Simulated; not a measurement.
# Al2O2BrCl, r2SCAN: a self-consistent calculation at fixed positions

Program: an electronic-structure code (development build), plane waves with its own PAW datasets. The cell is a crystal's, with a point defect. It was generated, and needn't be a real material.

## Input

Lengths are in Å, energies in eV and positions fractional. Keys for the starting density, mixing and convergence are left out.

```yaml
crystal:
  lattice:
    - [3.801537, -0.036474, 0.047286]
    - [-0.036373, 3.768882, 0.049082]
    - [0.100189, 0.104282, 8.054391]
  atoms:
    - { symbol: Al, position: [0.010298, 0.486897, 0.075406] }
    - { symbol: Al, position: [0.506833, 0.011166, 0.929686] }
    - { symbol: O, position: [0.017782, 0.995669, 0.930093] }
    - { symbol: O, position: [0.494313, 0.50237, 0.059098] }
    - { symbol: Br, position: [0.005775, 0.004777, 0.291869] }
    - { symbol: Cl, position: [0.503145, 0.499479, 0.701911] }
kpoints:
  mp_grid: { grid: [5, 5, 3], shift: [0.0, 0.0, 0.5] }
magnetization:
  spin_polarized: false
scf:
  occupations: { method: fermi_dirac }
  lower_state_search: "off"
hamiltonian:
  pseudopotentials: { kind: paw }
  xc: r2scan
total_charge: 1
basis:
  ecutwfc: 500
```

## Result

- Free energy: -6103.5141 eV per cell, -1017.2523 eV per atom (its zero depends on the PAW datasets)
- Energy extrapolated to zero smearing: -6103.4316 eV per cell
- Valence electrons: 31
- k-points at the start of the run: 38
- Spin: not polarised

Electrons near each atom are the smooth valence density's integral over a sphere (radii in Å: Al 1.40, O 0.95, Br 1.40, Cl 1.28). The spheres may overlap, only waves up to 11 Å⁻¹ are summed, and the values aren't ionic charges.

| Atom | Electrons |
|---|---|
| Al 1 | 2.48 |
| Al 2 | 2.40 |
| O 3 | 5.72 |
| O 4 | 5.75 |
| Br 5 | 5.91 |
| Cl 6 | 5.98 |

Long-wave Fourier components of the smooth valence density, as its integral over the cell times exp(-iG·r), in electrons:

| h k l | d, Å | Re | Im |
|---|---|---|---|
| 0 0 1 | 8.050 | 11.0 | 0.45 |
| 0 0 2 | 4.025 | 0.67 | -0.22 |
| 1 0 0 | 3.800 | -0.54 | -0.86 |
| 0 1 0 | 3.767 | -0.57 | -0.08 |
| 1 0 1 | 3.470 | 0.11 | -4.73 |
| 0 1 1 | 3.447 | 0.04 | -2.75 |
| 1 0 -1 | 3.404 | 0.23 | 3.19 |
| 0 1 -1 | 3.378 | 0.30 | 2.89 |
| 1 0 2 | 2.799 | 0.26 | 8.12 |
| 0 1 2 | 2.787 | 0.01 | 9.59 |
| 1 0 -2 | 2.729 | -0.34 | -8.77 |
| 0 1 -2 | 2.715 | 0.09 | -8.89 |
| 1 -1 0 | 2.702 | 13.3 | -0.42 |
| 0 0 3 | 2.683 | 6.62 | 0.09 |

This state isn't known to be the ground state.
